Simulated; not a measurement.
# In4Eu2, r2SCAN with spin-orbit coupling: a self-consistent calculation at fixed positions

Program: an electronic-structure code (development build), plane waves with its own PAW datasets. The cell is strained, with displaced atoms. It was generated, and needn't be a real material.

## Input

Lengths are in Å, energies in eV and positions fractional. Keys for the starting density, mixing and convergence are left out.

```yaml
crystal:
  lattice:
    - [5.170463, -0.079953, 0.003073]
    - [-2.654473, 4.37542, -0.077195]
    - [0.00486, -0.138182, 7.895414]
  atoms:
    - { symbol: In, position: [0.32751, 0.670461, 0.445418] }
    - { symbol: In, position: [0.662696, 0.352465, 0.952029] }
    - { symbol: In, position: [0.370291, 0.679397, 0.050424] }
    - { symbol: In, position: [0.667598, 0.32713, 0.543315] }
    - { symbol: Eu, position: [0.993948, 0.997305, 0.238051], spin: 7, spin_axis: [0.99988, -0.01546, 0.00059] }
    - { symbol: Eu, position: [0.013408, 0.024685, 0.747626], spin: 7, spin_axis: [0.99988, -0.01546, 0.00059] }
kpoints:
  mp_grid: { grid: [4, 4, 3], shift: [0.5, 0.0, 0.5] }
magnetization:
  noncollinear: true
  spin_orbit: true
scf:
  occupations: { method: methfessel_paxton, width: 0.0422 }
hamiltonian:
  pseudopotentials: { kind: paw_fr }
  xc: r2scan
basis:
  ecutwfc: 500
```

## Result

- Free energy: -39936.5627 eV per cell, -6656.0938 eV per atom (its zero depends on the PAW datasets)
- Energy extrapolated to zero smearing: -39936.5628 eV per cell
- Valence electrons: 86
- k-points at the start of the run: 48
- Spin: spinor wavefunctions
- Total spin moment of the cell: about (14.1, -0.2, 0.0) μB

Electrons near each atom are the smooth valence density's integral over a sphere (radii in Å: In 1.40, Eu 1.40). The spheres may overlap, only waves up to 11 Å⁻¹ are summed, and the values aren't ionic charges. The spin moments are the program's own, under a smooth weight round each atom that overlaps its neighbours', so an atom can show some of a neighbour's spin and they needn't add up to the total.

| Atom | Electrons | Spin moment (x, y, z), μB |
|---|---|---|
| In 1 | 11.48 | -0.01, 0.00, 0.00 |
| In 2 | 11.49 | -0.01, 0.00, 0.00 |
| In 3 | 11.51 | -0.01, 0.00, 0.00 |
| In 4 | 11.48 | -0.01, 0.00, 0.00 |
| Eu 5 | 14.81 | 6.49, -0.10, 0.00 |
| Eu 6 | 14.79 | 6.49, -0.10, 0.00 |

Long-wave Fourier components of the smooth valence density, as its integral over the cell times exp(-iG·r), in electrons:

| h k l | d, Å | Re | Im |
|---|---|---|---|
| 0 0 1 | 7.892 | 0.93 | -0.93 |
| 1 -1 0 | 4.501 | 7.24 | 1.11 |
| 1 0 0 | 4.379 | 3.70 | 0.52 |
| 0 1 0 | 4.332 | 5.49 | -0.78 |
| 0 0 2 | 3.946 | 6.70 | -1.30 |
| 1 -1 1 | 3.942 | 13.3 | 0.64 |
| 1 -1 -1 | 3.879 | -5.54 | -0.17 |
| 1 0 -1 | 3.857 | 6.46 | 0.38 |
| 0 1 -1 | 3.855 | -11.7 | 1.34 |
| 1 0 1 | 3.801 | -9.18 | 1.89 |
| 0 1 1 | 3.743 | 11.4 | 0.94 |
| 1 -1 2 | 2.995 | -29.5 | -3.80 |
| 0 1 -2 | 2.969 | -30.9 | 4.11 |
| 1 0 -2 | 2.957 | -32.9 | 2.95 |

This state isn't known to be the ground state.
